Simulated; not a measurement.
# O6PtNaH6, PBE: a self-consistent calculation at fixed positions

Program: an electronic-structure code (development build), plane waves with its own PAW datasets. The cell is a crystal's, with a point defect. It was generated, and needn't be a real material.

## Input

Lengths are in Å, energies in eV and positions fractional. Keys for the starting density, mixing and convergence are left out.

```yaml
crystal:
  lattice:
    - [3.132966, 4.822334, -0.039673]
    - [-3.100193, 4.803412, 0.070425]
    - [-0.089782, 0.014478, 4.66179]
  atoms:
    - { symbol: O, position: [0.30002, 0.749586, 0.263533] }
    - { symbol: O, position: [0.98234, 0.283999, 0.296057] }
    - { symbol: O, position: [0.707693, 0.975827, 0.246365] }
    - { symbol: O, position: [0.70676, 0.260354, 0.752428] }
    - { symbol: O, position: [0.025341, 0.705436, 0.733296] }
    - { symbol: O, position: [0.287278, 0.019754, 0.744325] }
    - { symbol: Pt, position: [0.011166, 0.996559, 0.01488] }
    - { symbol: Na, position: [0.667716, 0.672039, 0.003453] }
    - { symbol: H, position: [0.330649, 0.811077, 0.393179] }
    - { symbol: H, position: [0.850196, 0.354386, 0.394121] }
    - { symbol: H, position: [0.801781, 0.838134, 0.396076] }
    - { symbol: H, position: [0.654245, 0.198591, 0.598068] }
    - { symbol: H, position: [0.131138, 0.66256, 0.583264] }
    - { symbol: H, position: [0.162381, 0.16637, 0.613882] }
kpoints:
  mp_grid: { grid: [4, 4, 4], shift: [0.5, 0.0, 0.5] }
magnetization:
  spin_polarized: false
scf:
  occupations: { method: fermi_dirac }
  lower_state_search: "off"
hamiltonian:
  pseudopotentials: { kind: paw }
  xc: pbe
basis:
  ecutwfc: 420
```

## Result

- Free energy: -17502.9857 eV per cell, -1250.2133 eV per atom (its zero depends on the PAW datasets)
- Energy extrapolated to zero smearing: -17502.8999 eV per cell
- Valence electrons: 69
- k-points at the start of the run: 32
- Spin: not polarised

Electrons near each atom are the smooth valence density's integral over a sphere (radii in Å: O 0.95, Pt 1.40, Na 1.40, H 0.66). The spheres may overlap, only waves up to 11 Å⁻¹ are summed, and the values aren't ionic charges.

| Atom | Electrons |
|---|---|
| O 1 | 6.02 |
| O 2 | 5.90 |
| O 3 | 5.73 |
| O 4 | 5.80 |
| O 5 | 5.82 |
| O 6 | 5.69 |
| Pt 7 | 16.98 |
| Na 8 | 8.38 |
| H 9 | 1.79 |
| H 10 | 1.44 |
| H 11 | 0.98 |
| H 12 | 1.21 |
| H 13 | 1.23 |
| H 14 | 0.92 |

Long-wave Fourier components of the smooth valence density, as its integral over the cell times exp(-iG·r), in electrons:

| h k l | d, Å | Re | Im |
|---|---|---|---|
| 1 0 0 | 5.246 | 16.6 | 5.56 |
| 0 1 0 | 5.214 | 19.3 | 7.28 |
| 1 1 0 | 4.813 | 15.7 | -7.84 |
| 0 0 1 | 4.659 | 15.9 | -1.39 |
| 0 1 1 | 3.535 | 11.5 | 5.18 |
| 1 0 -1 | 3.532 | 4.16 | 6.36 |
| 1 0 1 | 3.437 | 7.83 | 5.41 |
| 0 1 -1 | 3.416 | 5.70 | 8.41 |
| 1 1 1 | 3.358 | 3.65 | -5.90 |
| 1 1 -1 | 3.337 | 10.9 | -4.47 |
| 1 -1 0 | 3.115 | 3.45 | -0.69 |
| 2 1 0 | 2.860 | 4.27 | -1.76 |
| 1 2 0 | 2.845 | 5.10 | -1.45 |
| 1 -1 -1 | 2.635 | -1.11 | 0.03 |

This state isn't known to be the ground state.
